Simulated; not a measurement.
# Hg2Na, r2SCAN: a self-consistent calculation at fixed positions

Program: an electronic-structure code (development build), plane waves with its own PAW datasets. The cell is strained, with displaced atoms. It was generated, and needn't be a real material.

## Input

Lengths are in Å, energies in eV and positions fractional. Keys for the starting density, mixing and convergence are left out.

```yaml
crystal:
  lattice:
    - [2.474473, 4.327648, -0.049711]
    - [-2.588694, 4.393593, -0.026757]
    - [-0.014744, -0.028359, 3.31954]
  atoms:
    - { symbol: Hg, position: [0.313656, 0.35233, 0.473245] }
    - { symbol: Hg, position: [0.643358, 0.658557, 0.481884] }
    - { symbol: Na, position: [0.060296, 0.972245, 0.004574] }
kpoints:
  mp_grid: { grid: [4, 4, 5], shift: [0.0, 0.0, 0.5] }
magnetization:
  spin_polarized: false
scf:
  occupations: { method: fermi_dirac }
  lower_state_search: "off"
hamiltonian:
  pseudopotentials: { kind: paw }
  xc: r2scan
basis:
  ecutwfc: 500
```

## Result

- Free energy: -29145.0125 eV per cell, -9715.0042 eV per atom (its zero depends on the PAW datasets)
- Energy extrapolated to zero smearing: -29145.0009 eV per cell
- Valence electrons: 49
- k-points at the start of the run: 42
- Spin: not polarised

Electrons near each atom are the smooth valence density's integral over a sphere (radii in Å: Hg 1.40, Na 1.40). The spheres may overlap, only waves up to 11 Å⁻¹ are summed, and the values aren't ionic charges.

| Atom | Electrons |
|---|---|
| Hg 1 | 18.61 |
| Hg 2 | 18.62 |
| Na 3 | 8.27 |

Long-wave Fourier components of the smooth valence density, as its integral over the cell times exp(-iG·r), in electrons:

| h k l | d, Å | Re | Im |
|---|---|---|---|
| 0 1 0 | 4.428 | -10.8 | 1.94 |
| 1 1 0 | 4.359 | -5.69 | -2.86 |
| 1 0 0 | 4.328 | -8.98 | -4.97 |
| 0 0 1 | 3.319 | -19.9 | -4.01 |
| 1 1 -1 | 2.663 | 14.9 | -1.44 |
| 0 1 -1 | 2.657 | 19.2 | -1.05 |
| 1 0 -1 | 2.655 | 17.8 | -2.21 |
| 0 1 1 | 2.655 | 18.4 | 2.22 |
| 1 1 1 | 2.619 | 15.5 | 0.87 |
| 1 0 1 | 2.613 | 16.0 | 0.45 |
| 1 2 0 | 2.549 | 27.1 | 1.22 |
| 1 -1 0 | 2.531 | 26.1 | 0.35 |
| 2 1 0 | 2.492 | 25.2 | 1.50 |
| 0 2 0 | 2.214 | -0.85 | 2.39 |

This state isn't known to be the ground state.
